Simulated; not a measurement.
# Sr2, PBE: a self-consistent calculation at fixed positions

Program: an electronic-structure code (development build), plane waves with its own PAW datasets. The system is an isolated atom, molecule or cluster in a periodic box.

## Input

Lengths are in Å, energies in eV and positions fractional. Keys for the starting density, mixing and convergence are left out.

```yaml
crystal:
  lattice:
    - [14.172741, 0.0, 0.0]
    - [0.0, 14.172741, 0.0]
    - [0.0, 0.0, 14.172741]
  atoms:
    - { symbol: Sr, position: [0.5, 0.5, 0.333314679], spin: 1.0 }
    - { symbol: Sr, position: [0.5, 0.5, 0.666685321], spin: 1.0 }
kpoints:
  mp_grid: { grid: [1, 1, 1], shift: [0.0, 0.0, 0.0] }
magnetization:
  spin_polarized: true
scf:
  occupations: { method: gaussian, width: 0.1263 }
hamiltonian:
  pseudopotentials: { kind: paw }
  xc: pbe
basis:
  ecutwfc: 420
```

## Result

- Free energy: -7085.4010 eV per cell, -3542.7005 eV per atom (its zero depends on the PAW datasets)
- Energy extrapolated to zero smearing: -7085.4010 eV per cell
- Valence electrons: 20
- k-points at the start of the run: 1
- Spin: collinear, with every site's spin moment under 0.01 μB

Electrons near each atom are the smooth valence density's integral over a sphere (radii in Å: Sr 1.40). The spheres may overlap, only waves up to 11 Å⁻¹ are summed, and the values aren't ionic charges.

| Atom | Electrons |
|---|---|
| Sr 1 | 7.87 |
| Sr 2 | 7.87 |

Long-wave Fourier components of the smooth valence density, as its integral over the cell times exp(-iG·r), in electrons:

| h k l | d, Å | Re | Im |
|---|---|---|---|
| 0 0 1 | 14.173 | -9.46 | 0.00 |
| 0 1 0 | 14.173 | -18.9 | 0.00 |
| 1 0 0 | 14.173 | -18.9 | 0.00 |
| 0 1 1 | 10.022 | 9.00 | 0.00 |
| 0 1 -1 | 10.022 | 9.00 | 0.00 |
| 1 0 1 | 10.022 | 9.00 | 0.00 |
| 1 0 -1 | 10.022 | 9.00 | 0.00 |
| 1 1 0 | 10.022 | 18.0 | 0.00 |
| 1 -1 0 | 10.022 | 18.0 | 0.00 |
| 1 1 1 | 8.183 | -8.58 | 0.00 |
| 1 1 -1 | 8.183 | -8.58 | 0.00 |
| 1 -1 1 | 8.183 | -8.58 | 0.00 |
| 1 -1 -1 | 8.183 | -8.58 | 0.00 |
| 0 0 2 | 7.086 | -8.11 | 0.00 |

This state isn't known to be the ground state.
